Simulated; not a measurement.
# Np2Te2, PBE +U: a self-consistent calculation at fixed positions

Program: an electronic-structure code (development build), plane waves with its own PAW datasets. The cell is a known structure type with other elements put in, at an estimated volume. It was generated, and needn't be a real material.

## Input

Lengths are in Å, energies in eV and positions fractional. Keys for the starting density, mixing and convergence are left out.

```yaml
crystal:
  lattice:
    - [3.08656401, 3.08656401, 6.17312801]
    - [6.17312801, 3.08656401, 3.08656401]
    - [3.08656401, 6.17312801, 3.08656401]
  atoms:
    - { symbol: Np, position: [0.25, 0.25, 0.25] }
    - { symbol: Np, position: [0.75, 0.75, 0.75] }
    - { symbol: Te, position: [0.0, 0.0, 0.0] }
    - { symbol: Te, position: [0.5, 0.5, 0.5] }
kpoints:
  mp_grid: { grid: [5, 5, 5], shift: [0.0, 0.0, 0.0] }
magnetization:
  spin_polarized: true
scf:
  occupations: { method: fermi_dirac }
hamiltonian:
  pseudopotentials: { kind: paw }
  xc: pbe
  hubbard:
    projectors: all-electron-ortho-atomic
    sites: [{ species: Np, l: f, u_eff: 6.74 }]
basis:
  ecutwfc: 420
```

## Result

- Free energy: -43089.5058 eV per cell, -10772.3765 eV per atom (its zero depends on the PAW datasets)
- Energy extrapolated to zero smearing: -43089.4769 eV per cell
- Valence electrons: 62
- k-points at the start of the run: 63 (the crystal's symmetry wasn't imposed)
- Spin: collinear
- Total spin moment of the cell: about 0.0 μB

Electrons near each atom are the smooth valence density's integral over a sphere (radii in Å: Np 1.40, Te 1.40). The spheres may overlap, only waves up to 11 Å⁻¹ are summed, and the values aren't ionic charges. The spin moments are the program's own, from other spheres that don't overlap.

| Atom | Electrons | Spin moment, μB |
|---|---|---|
| Np 1 | 12.10 | -3.92 |
| Np 2 | 12.10 | 3.92 |
| Te 3 | 14.36 | 0.00 |
| Te 4 | 14.36 | 0.00 |

Long-wave Fourier components of the smooth valence density, as the integral over the cell of the density times exp(-iG·r), in electrons:

| h k l | d, Å | Re | Im |
|---|---|---|---|
| 2 2 2 | 3.564 | 5.40 | 0.00 |
| 0 1 1 | 3.564 | 5.36 | 0.00 |
| 1 0 1 | 3.564 | 5.36 | 0.00 |
| 1 1 0 | 3.564 | 5.36 | 0.00 |
| 1 2 1 | 3.087 | 32.9 | 0.00 |
| 1 1 2 | 3.087 | 32.9 | 0.00 |
| 2 1 1 | 3.087 | 32.9 | 0.00 |
| 2 3 3 | 2.183 | 20.8 | 0.00 |
| 3 3 2 | 2.183 | 20.8 | 0.00 |
| 3 2 3 | 2.183 | 20.8 | 0.00 |
| 0 1 -1 | 2.183 | 20.8 | 0.00 |
| 1 -1 0 | 2.183 | 20.8 | 0.00 |
| 1 0 -1 | 2.183 | 20.8 | 0.00 |
| 3 4 3 | 1.861 | 5.82 | 0.00 |

This state isn't known to be the ground state. An open f shell has many self-consistent states, and a run often ends in a higher one.
